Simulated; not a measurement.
# H2Cd, PBE with spin-orbit coupling: a self-consistent calculation at fixed positions

Program: an electronic-structure code (development build), plane waves with its own PAW datasets. The cell is a known structure type with other elements put in, at an estimated volume. It was generated, and needn't be a real material.

## Input

Lengths are in Å, energies in eV and positions fractional. Keys for the starting density, mixing and convergence are left out.

```yaml
crystal:
  lattice:
    - [0.0, 2.67558, 2.67558]
    - [2.67558, 0.0, 2.67558]
    - [2.67558, 2.67558, 0.0]
  atoms:
    - { symbol: H, position: [0.25, 0.25, 0.25] }
    - { symbol: H, position: [0.75, 0.75, 0.75] }
    - { symbol: Cd, position: [0.0, 0.0, 0.0] }
kpoints:
  mp_grid: { grid: [6, 6, 6], shift: [0.0, 0.0, 0.0] }
magnetization:
  noncollinear: true
  spin_orbit: true
scf:
  occupations: { method: fermi_dirac, width: 0.013 }
hamiltonian:
  pseudopotentials: { kind: paw_fr }
  xc: pbe
basis:
  ecutwfc: 420
```

## Result

- Free energy: -8287.1051 eV per cell, -2762.3684 eV per atom (its zero depends on the PAW datasets)
- Energy extrapolated to zero smearing: -8287.1050 eV per cell
- Valence electrons: 22
- k-points at the start of the run: 16
- Spin: spinor wavefunctions, with every site's spin moment under 0.01 μB

Electrons near each atom are the smooth valence density's integral over a sphere (radii in Å: H 0.66, Cd 1.40). The spheres may overlap, only waves up to 11 Å⁻¹ are summed, and the values aren't ionic charges.

| Atom | Electrons |
|---|---|
| H 1 | 0.58 |
| H 2 | 0.58 |
| Cd 3 | 18.50 |

Long-wave Fourier components of the smooth valence density, as its integral over the cell times exp(-iG·r), in electrons:

| h k l | d, Å | Re | Im |
|---|---|---|---|
| 0 0 1 | 3.090 | 13.7 | 0.00 |
| 0 1 0 | 3.090 | 13.7 | 0.00 |
| 1 0 0 | 3.090 | 13.7 | 0.00 |
| 1 1 1 | 3.090 | 13.7 | 0.00 |
| 0 1 1 | 2.676 | 11.1 | 0.00 |
| 1 0 1 | 2.676 | 11.1 | 0.00 |
| 1 1 0 | 2.676 | 11.1 | 0.00 |
| 1 1 2 | 1.892 | 9.43 | 0.00 |
| 1 2 1 | 1.892 | 9.43 | 0.00 |
| 1 -1 0 | 1.892 | 9.43 | 0.00 |
| 2 1 1 | 1.892 | 9.43 | 0.00 |
| 0 1 -1 | 1.892 | 9.43 | 0.00 |
| 1 0 -1 | 1.892 | 9.43 | 0.00 |
| 0 1 2 | 1.613 | 6.78 | 0.00 |

This state isn't known to be the ground state.
